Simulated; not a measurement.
# VC, a composed functional: a self-consistent calculation at fixed positions

Program: an electronic-structure code (development build), plane waves with its own PAW datasets. The cell is a known structure type with other elements put in, then strained and with its atoms displaced. It was generated, and needn't be a real material.

## Input

Lengths are in Å, energies in eV and positions fractional. Keys for the starting density, mixing and convergence are left out.

```yaml
crystal:
  lattice:
    - [0.064525, 2.314838, 2.238583]
    - [2.289867, 0.08998, 2.213128]
    - [2.375206, 2.374721, 0.004641]
  atoms:
    - { symbol: V, position: [0.996602, 0.983111, 0.009016], spin: 2.0 }
    - { symbol: C, position: [0.47974, 0.522342, 0.500949] }
kpoints:
  mp_grid: { grid: [7, 7, 7], shift: [0, 0, 0] }
magnetization:
  spin_polarized: true
scf:
  occupations: { method: fermi_dirac, width: 0.1048 }
hamiltonian:
  pseudopotentials: { kind: paw }
  xc: { preset: r2scan0, exx: 0.355 }
basis:
  ecutwfc: 500
```

## Result

- Free energy: -3165.7466 eV per cell, -1582.8733 eV per atom (its zero depends on the PAW datasets)
- Energy extrapolated to zero smearing: -3165.7461 eV per cell
- Valence electrons: 17
- k-points at the start of the run: 172
- Spin: collinear
- Total spin moment of the cell: about 1.0 μB

Electrons near each atom are the smooth valence density's integral over a sphere (radii in Å: V 1.40, C 1.06). The spheres may overlap, only waves up to 11 Å⁻¹ are summed, and the values aren't ionic charges. The spin moments are the program's own, from other spheres that don't overlap.

| Atom | Electrons | Spin moment, μB |
|---|---|---|
| V 1 | 12.09 | 1.34 |
| C 2 | 3.68 | -0.49 |

Long-wave Fourier components of the smooth valence density, as the integral over the cell of the density times exp(-iG·r), in electrons:

| h k l | d, Å | Re | Im |
|---|---|---|---|
| 1 1 1 | 2.684 | 5.44 | 0.58 |
| 0 0 1 | 2.676 | 5.43 | -0.42 |
| 1 0 0 | 2.588 | 5.35 | -0.10 |
| 0 1 0 | 2.549 | 5.27 | 1.06 |
| 0 1 1 | 2.296 | 8.06 | 0.09 |
| 1 0 1 | 2.296 | 8.06 | -0.03 |
| 1 1 0 | 2.223 | 7.81 | 0.78 |
| 1 1 2 | 1.679 | 5.11 | 0.05 |
| 2 1 1 | 1.608 | 4.71 | 0.44 |
| 1 0 -1 | 1.605 | 4.69 | 0.40 |
| 1 2 1 | 1.590 | 4.55 | 0.63 |
| 0 1 -1 | 1.586 | 4.55 | 0.59 |
| 1 -1 0 | 1.573 | 4.50 | -0.20 |
| 2 1 2 | 1.410 | 3.03 | 0.11 |

This state isn't known to be the ground state.
